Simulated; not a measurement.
# SmCl3, PBE: a self-consistent calculation at fixed positions

Program: an electronic-structure code (development build), plane waves with its own PAW datasets. The system is an isolated atom, molecule or cluster in a periodic box.

## Input

Lengths are in Å, energies in eV and positions fractional. Keys for the starting density, mixing and convergence are left out.

```yaml
crystal:
  lattice:
    - [13.063867, 0.0, 0.0]
    - [0.0, 11.88794, 0.0]
    - [0.0, 0.0, 12.862445]
  atoms:
    - { symbol: Sm, position: [0.514788649, 0.508073638, 0.507250553], spin: 5 }
    - { symbol: Cl, position: [0.545213691, 0.370009479, 0.341976211] }
    - { symbol: Cl, position: [0.336703542, 0.629990521, 0.524775795] }
    - { symbol: Cl, position: [0.663296458, 0.528620844, 0.658023789] }
kpoints:
  mp_grid: { grid: [1, 1, 1], shift: [0.0, 0.0, 0.0] }
magnetization:
  spin_polarized: true
scf:
  occupations: { method: gaussian, width: 0.0682 }
hamiltonian:
  pseudopotentials: { kind: paw }
  xc: pbe
basis:
  ecutwfc: 420
```

## Result

- Free energy: -11488.6408 eV per cell, -2872.1602 eV per atom (its zero depends on the PAW datasets)
- Energy extrapolated to zero smearing: -11488.6395 eV per cell
- Valence electrons: 37
- k-points at the start of the run: 1
- Spin: collinear
- Total spin moment of the cell: about 5.0 μB

Electrons near each atom are the smooth valence density's integral over a sphere (radii in Å: Sm 1.40, Cl 1.28). The spheres may overlap, only waves up to 11 Å⁻¹ are summed, and the values aren't ionic charges. The spin moments are the program's own, from other spheres that don't overlap.

| Atom | Electrons | Spin moment, μB |
|---|---|---|
| Sm 1 | 13.52 | 5.33 |
| Cl 2 | 6.13 | -0.12 |
| Cl 3 | 6.12 | -0.14 |
| Cl 4 | 6.12 | -0.14 |

Long-wave Fourier components of the smooth valence density, as its integral over the cell times exp(-iG·r), in electrons:

| h k l | d, Å | Re | Im |
|---|---|---|---|
| 1 0 0 | 13.064 | -28.5 | 3.31 |
| 0 0 1 | 12.862 | -29.1 | 1.75 |
| 0 1 0 | 11.888 | -30.8 | 1.98 |
| 1 0 1 | 9.165 | 20.4 | 1.52 |
| 1 0 -1 | 9.165 | 25.3 | -1.10 |
| 1 1 0 | 8.792 | 28.6 | -3.48 |
| 1 -1 0 | 8.792 | 19.6 | -5.10 |
| 0 1 1 | 8.730 | 18.6 | -6.51 |
| 0 1 -1 | 8.730 | 30.5 | -0.49 |
| 1 1 1 | 7.259 | -16.1 | 0.98 |
| 1 1 -1 | 7.259 | -31.6 | 3.25 |
| 1 -1 1 | 7.259 | -17.4 | 1.69 |
| 1 -1 -1 | 7.259 | -13.9 | -1.26 |
| 2 0 0 | 6.532 | 12.4 | -5.77 |

This state isn't known to be the ground state.
